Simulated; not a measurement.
# Hf2C2O8, r2SCAN: a self-consistent calculation at fixed positions

Program: an electronic-structure code (development build), plane waves with its own PAW datasets. The cell is a known structure type with other elements put in, at an estimated volume, with no exact symmetry. It was generated, and needn't be a real material.

## Input

Lengths are in Å, energies in eV and positions fractional. Keys for the starting density, mixing and convergence are left out.

```yaml
crystal:
  lattice:
    - [-3.20092739, 3.11911476, 2.74891187]
    - [3.31014063, -3.17735237, 2.93347126]
    - [3.22425703, 3.20068201, -2.81309905]
  atoms:
    - { symbol: Hf, position: [0.856362, 0.112199, 0.745355] }
    - { symbol: Hf, position: [0.11695, 0.869412, 0.248059] }
    - { symbol: C, position: [0.371387, 0.628392, 0.749103] }
    - { symbol: C, position: [0.621325, 0.372279, 0.249125] }
    - { symbol: O, position: [0.262235, 0.209469, 0.068606] }
    - { symbol: O, position: [0.178753, 0.623782, 0.930409] }
    - { symbol: O, position: [0.631046, 0.206602, 0.430376] }
    - { symbol: O, position: [0.185418, 0.249189, 0.564744] }
    - { symbol: O, position: [0.736543, 0.813239, 0.939701] }
    - { symbol: O, position: [0.787588, 0.734172, 0.432166] }
    - { symbol: O, position: [0.374881, 0.803054, 0.561663] }
    - { symbol: O, position: [0.799095, 0.348419, 0.056084] }
kpoints:
  mp_grid: { grid: [4, 4, 4], shift: [0.0, 0.0, 0.0] }
magnetization:
  spin_polarized: false
scf:
  occupations: { method: tetrahedron }
  lower_state_search: "off"
hamiltonian:
  pseudopotentials: { kind: paw }
  xc: r2scan
basis:
  ecutwfc: 500
```

## Result

- Free energy: -36522.0369 eV per cell, -3043.5031 eV per atom (its zero depends on the PAW datasets)
- Valence electrons: 108
- k-points at the start of the run: 36
- Spin: not polarised

Electrons near each atom are the smooth valence density's integral over a sphere (radii in Å: Hf 1.40, C 1.06, O 0.95). The spheres may overlap, only waves up to 11 Å⁻¹ are summed, and the values aren't ionic charges.

| Atom | Electrons |
|---|---|
| Hf 1 | 24.58 |
| Hf 2 | 24.36 |
| C 3 | 3.91 |
| C 4 | 4.11 |
| O 5 | 5.84 |
| O 6 | 5.78 |
| O 7 | 5.87 |
| O 8 | 5.74 |
| O 9 | 5.86 |
| O 10 | 5.78 |
| O 11 | 5.87 |
| O 12 | 5.80 |

Long-wave Fourier components of the smooth valence density, as its integral over the cell times exp(-iG·r), in electrons:

| h k l | d, Å | Re | Im |
|---|---|---|---|
| 0 0 1 | 4.559 | -0.23 | -0.18 |
| 1 -1 0 | 4.523 | -0.45 | 1.12 |
| 0 1 0 | 4.368 | 25.5 | 0.72 |
| 0 1 -1 | 4.268 | -23.8 | -1.79 |
| 1 0 -1 | 4.207 | 25.7 | 1.18 |
| 1 0 0 | 4.181 | 23.2 | 2.93 |
| 1 -1 -1 | 3.265 | 45.4 | 1.38 |
| 1 -1 1 | 3.159 | -45.7 | -1.88 |
| 1 1 -1 | 2.839 | 1.04 | 2.58 |
| 1 -2 0 | 2.623 | -9.45 | 0.94 |
| 0 1 1 | 2.616 | 9.77 | 1.07 |
| 1 -2 1 | 2.573 | -12.4 | 0.59 |
| 1 0 -2 | 2.565 | -9.58 | -0.11 |
| 0 1 -2 | 2.551 | -10.4 | -0.02 |

This state isn't known to be the ground state.
